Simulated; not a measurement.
# Lu4Ga4Ge4B, LDA: a self-consistent calculation at fixed positions

Program: an electronic-structure code (development build), plane waves with its own PAW datasets. The cell is a crystal's, with a point defect. It was generated, and needn't be a real material.

## Input

Lengths are in Å, energies in eV and positions fractional. Keys for the starting density, mixing and convergence are left out.

```yaml
crystal:
  lattice:
    - [2.110194, 3.66292, -0.042444]
    - [-2.129656, 3.674157, 0.038562]
    - [-0.342686, -0.009482, 18.203393]
  atoms:
    - { symbol: Lu, position: [0.009382, 0.026021, 7.0e-05] }
    - { symbol: Lu, position: [0.006196, 0.97854, 0.496496] }
    - { symbol: Lu, position: [0.039762, 0.981983, 0.245134] }
    - { symbol: Lu, position: [0.030189, 0.972951, 0.74743] }
    - { symbol: Ga, position: [0.630594, 0.69241, 0.150406] }
    - { symbol: Ga, position: [0.339811, 0.313149, 0.640639] }
    - { symbol: Ga, position: [0.613792, 0.681066, 0.347935] }
    - { symbol: Ga, position: [0.375719, 0.31999, 0.861228] }
    - { symbol: Ge, position: [0.28077, 0.360964, 0.1116] }
    - { symbol: Ge, position: [0.624621, 0.642164, 0.615097] }
    - { symbol: Ge, position: [0.353633, 0.310868, 0.383832] }
    - { symbol: Ge, position: [0.635603, 0.646244, 0.883248] }
    - { symbol: B, position: [0.25189, 0.345971, 0.296726] }
kpoints:
  mp_grid: { grid: [5, 5, 1], shift: [0.0, 0.0, 0.5] }
magnetization:
  spin_polarized: false
scf:
  occupations: { method: fermi_dirac }
  lower_state_search: "off"
hamiltonian:
  pseudopotentials: { kind: paw }
  xc: lda
basis:
  ecutwfc: 420
```

## Result

- Free energy: -89811.2235 eV per cell, -6908.5557 eV per atom (its zero depends on the PAW datasets)
- Energy extrapolated to zero smearing: -89811.1192 eV per cell
- Valence electrons: 211
- k-points at the start of the run: 13
- Spin: not polarised

Electrons near each atom are the smooth valence density's integral over a sphere (radii in Å: Lu 1.40, Ga 1.40, Ge 1.40, B 1.15). The spheres may overlap, only waves up to 11 Å⁻¹ are summed, and the values aren't ionic charges.

| Atom | Electrons |
|---|---|
| Lu 1 | 22.71 |
| Lu 2 | 22.68 |
| Lu 3 | 23.00 |
| Lu 4 | 22.74 |
| Ga 5 | 12.21 |
| Ga 6 | 12.24 |
| Ga 7 | 12.20 |
| Ga 8 | 12.26 |
| Ge 9 | 13.03 |
| Ge 10 | 13.08 |
| Ge 11 | 13.76 |
| Ge 12 | 13.14 |
| B 13 | 3.32 |

Long-wave Fourier components of the smooth valence density, as its integral over the cell times exp(-iG·r), in electrons:

| h k l | d, Å | Re | Im |
|---|---|---|---|
| 0 0 1 | 18.194 | -0.09 | -4.24 |
| 0 0 2 | 9.097 | -8.18 | 0.44 |
| 0 0 3 | 6.064 | 1.91 | 4.32 |
| 0 0 4 | 4.548 | 0.66 | 2.01 |
| 0 1 0 | 3.678 | 33.8 | 2.10 |
| 1 1 0 | 3.668 | 41.6 | -8.89 |
| 1 0 0 | 3.661 | 24.5 | -17.2 |
| 0 0 5 | 3.639 | -1.76 | -2.65 |
| 0 1 1 | 3.628 | 1.96 | -4.96 |
| 1 0 -1 | 3.612 | 5.78 | 2.26 |
| 1 1 -1 | 3.597 | 3.30 | -11.3 |
| 1 1 1 | 3.595 | -5.28 | 0.34 |
| 0 1 -1 | 3.583 | -5.02 | -2.39 |
| 1 0 1 | 3.566 | 0.61 | -2.16 |

This state isn't known to be the ground state.
